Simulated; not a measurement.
# Ir2P, LDA: a self-consistent calculation at fixed positions

Program: an electronic-structure code (development build), plane waves with its own PAW datasets. The cell is strained, with displaced atoms. It was generated, and needn't be a real material.

## Input

Lengths are in Å, energies in eV and positions fractional. Keys for the starting density, mixing and convergence are left out.

```yaml
crystal:
  lattice:
    - [-0.002803, 2.697923, 2.722155]
    - [2.789621, -0.019863, 2.739214]
    - [2.723182, 2.648544, 0.046576]
  atoms:
    - { symbol: Ir, position: [0.195257, 0.322937, 0.231129], spin: 1, spin_axis: [0.23039, 0.63814, -0.73464] }
    - { symbol: Ir, position: [0.791269, 0.717204, 0.697862], spin: 1, spin_axis: [-0.75956, 0.29956, -0.57735] }
    - { symbol: P, position: [0.063344, 0.913624, 0.006291] }
kpoints:
  mp_grid: { grid: [6, 6, 6], shift: [0.0, 0.5, 0.5] }
magnetization:
  noncollinear: true
  spin_orbit: false
scf:
  occupations: { method: fermi_dirac, width: 0.0164 }
hamiltonian:
  pseudopotentials: { kind: paw }
  xc: lda
basis:
  ecutwfc: 420
```

## Result

- Free energy: -24050.6932 eV per cell, -8016.8977 eV per atom (its zero depends on the PAW datasets)
- Energy extrapolated to zero smearing: -24050.6928 eV per cell
- Valence electrons: 39
- k-points at the start of the run: 108
- Spin: spinor wavefunctions, with every site's spin moment under 0.01 μB

Electrons near each atom are the smooth valence density's integral over a sphere (radii in Å: Ir 1.40, P 1.39). The spheres may overlap, only waves up to 11 Å⁻¹ are summed, and the values aren't ionic charges.

| Atom | Electrons |
|---|---|
| Ir 1 | 16.98 |
| Ir 2 | 16.76 |
| P 3 | 7.11 |

Long-wave Fourier components of the smooth valence density, as its integral over the cell times exp(-iG·r), in electrons:

| h k l | d, Å | Re | Im |
|---|---|---|---|
| 0 1 0 | 3.174 | -5.21 | 1.92 |
| 1 0 0 | 3.149 | 8.00 | -0.49 |
| 1 1 1 | 3.144 | 4.74 | 0.61 |
| 0 0 1 | 3.074 | -0.25 | -0.59 |
| 0 1 1 | 2.757 | -15.2 | -0.82 |
| 1 1 0 | 2.707 | -16.4 | 1.81 |
| 1 0 1 | 2.682 | -15.5 | -5.26 |
| 1 2 1 | 1.954 | 9.86 | 0.28 |
| 1 -1 0 | 1.948 | 8.64 | 1.24 |
| 2 1 1 | 1.916 | 10.5 | 1.78 |
| 1 0 -1 | 1.909 | 9.64 | -1.81 |
| 1 1 2 | 1.898 | 9.59 | 3.55 |
| 0 1 -1 | 1.895 | 9.41 | -3.29 |
| 0 2 1 | 1.676 | 5.27 | -0.21 |

This state isn't known to be the ground state.
